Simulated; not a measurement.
# Nb2MnBa3O9, r2SCAN: a self-consistent calculation at fixed positions

Program: an electronic-structure code (development build), plane waves with its own PAW datasets. The cell is a slab in vacuum. It was generated, and needn't be a real material.

## Input

Lengths are in Å, energies in eV and positions fractional. Keys for the starting density, mixing and convergence are left out.

```yaml
crystal:
  lattice:
    - [7.078026, 0.0, 0.0]
    - [0.050451, -5.867913, 0.0]
    - [0.0, 0.0, 21.1911616]
  atoms:
    - { symbol: Nb, position: [0.1686, 0.532887, 0.48008535] }
    - { symbol: Nb, position: [0.822252, 0.024582, 0.55912924] }
    - { symbol: Mn, position: [0.496821, 0.043672, 0.40111062] }
    - { symbol: Ba, position: [0.000289, 0.042667, 0.40421686] }
    - { symbol: Ba, position: [0.666162, 0.534769, 0.48237092] }
    - { symbol: Ba, position: [0.325277, 0.028476, 0.55686154] }
    - { symbol: O, position: [0.998521, 0.781549, 0.51977244] }
    - { symbol: O, position: [0.002902, 0.541791, 0.40218075] }
    - { symbol: O, position: [0.995131, 0.287438, 0.5198789] }
    - { symbol: O, position: [0.314136, 0.301171, 0.44526705] }
    - { symbol: O, position: [0.318862, 0.527054, 0.55488294] }
    - { symbol: O, position: [0.318647, 0.78235, 0.4429877] }
    - { symbol: O, position: [0.675907, 0.036701, 0.4841296] }
    - { symbol: O, position: [0.675881, 0.266912, 0.59743535] }
    - { symbol: O, position: [0.679054, 0.784619, 0.59888938] }
kpoints:
  mp_grid: { grid: [3, 3, 1], shift: [0.0, 0.0, 0.0] }
magnetization:
  spin_polarized: false
scf:
  occupations: { method: fermi_dirac }
  lower_state_search: "off"
hamiltonian:
  pseudopotentials: { kind: paw }
  xc: r2scan
efield:
  axis: 3
  dipole_correction: true
basis:
  ecutwfc: 500
```

## Result

- Free energy: -36049.9976 eV per cell, -2403.3332 eV per atom (its zero depends on the PAW datasets)
- Energy extrapolated to zero smearing: -36049.8572 eV per cell
- Valence electrons: 125
- k-points at the start of the run: 5
- Spin: not polarised

Electrons near each atom are the smooth valence density's integral over a sphere (radii in Å: Nb 1.40, Mn 1.40, Ba 1.40, O 0.95). The spheres may overlap, only waves up to 11 Å⁻¹ are summed, and the values aren't ionic charges.

| Atom | Electrons |
|---|---|
| Nb 1 | 12.19 |
| Nb 2 | 11.93 |
| Mn 3 | 13.99 |
| Ba 4 | 7.34 |
| Ba 5 | 7.35 |
| Ba 6 | 7.34 |
| O 7 | 5.75 |
| O 8 | 5.63 |
| O 9 | 5.72 |
| O 10 | 5.76 |
| O 11 | 5.66 |
| O 12 | 5.69 |
| O 13 | 5.74 |
| O 14 | 5.58 |
| O 15 | 5.58 |

Long-wave Fourier components of the smooth valence density, as its integral over the cell times exp(-iG·r), in electrons:

| h k l | d, Å | Re | Im |
|---|---|---|---|
| 0 0 1 | 21.191 | -113 | -6.36 |
| 0 0 2 | 10.596 | 80.9 | 9.38 |
| 1 0 0 | 7.078 | -0.60 | -0.23 |
| 0 0 3 | 7.064 | -41.1 | -7.71 |
| 1 0 1 | 6.713 | -10.2 | 1.27 |
| 1 0 -1 | 6.713 | 8.76 | 1.62 |
| 1 0 2 | 5.886 | 20.0 | -5.00 |
| 1 0 -2 | 5.886 | -11.7 | -3.64 |
| 0 1 0 | 5.868 | 13.2 | -3.24 |
| 0 1 1 | 5.655 | -11.1 | 0.59 |
| 0 1 -1 | 5.655 | -8.86 | 4.34 |
| 0 0 4 | 5.298 | 6.24 | 2.53 |
| 0 1 2 | 5.133 | 3.04 | 1.22 |
| 0 1 -2 | 5.133 | 0.09 | -2.26 |

This state isn't known to be the ground state.
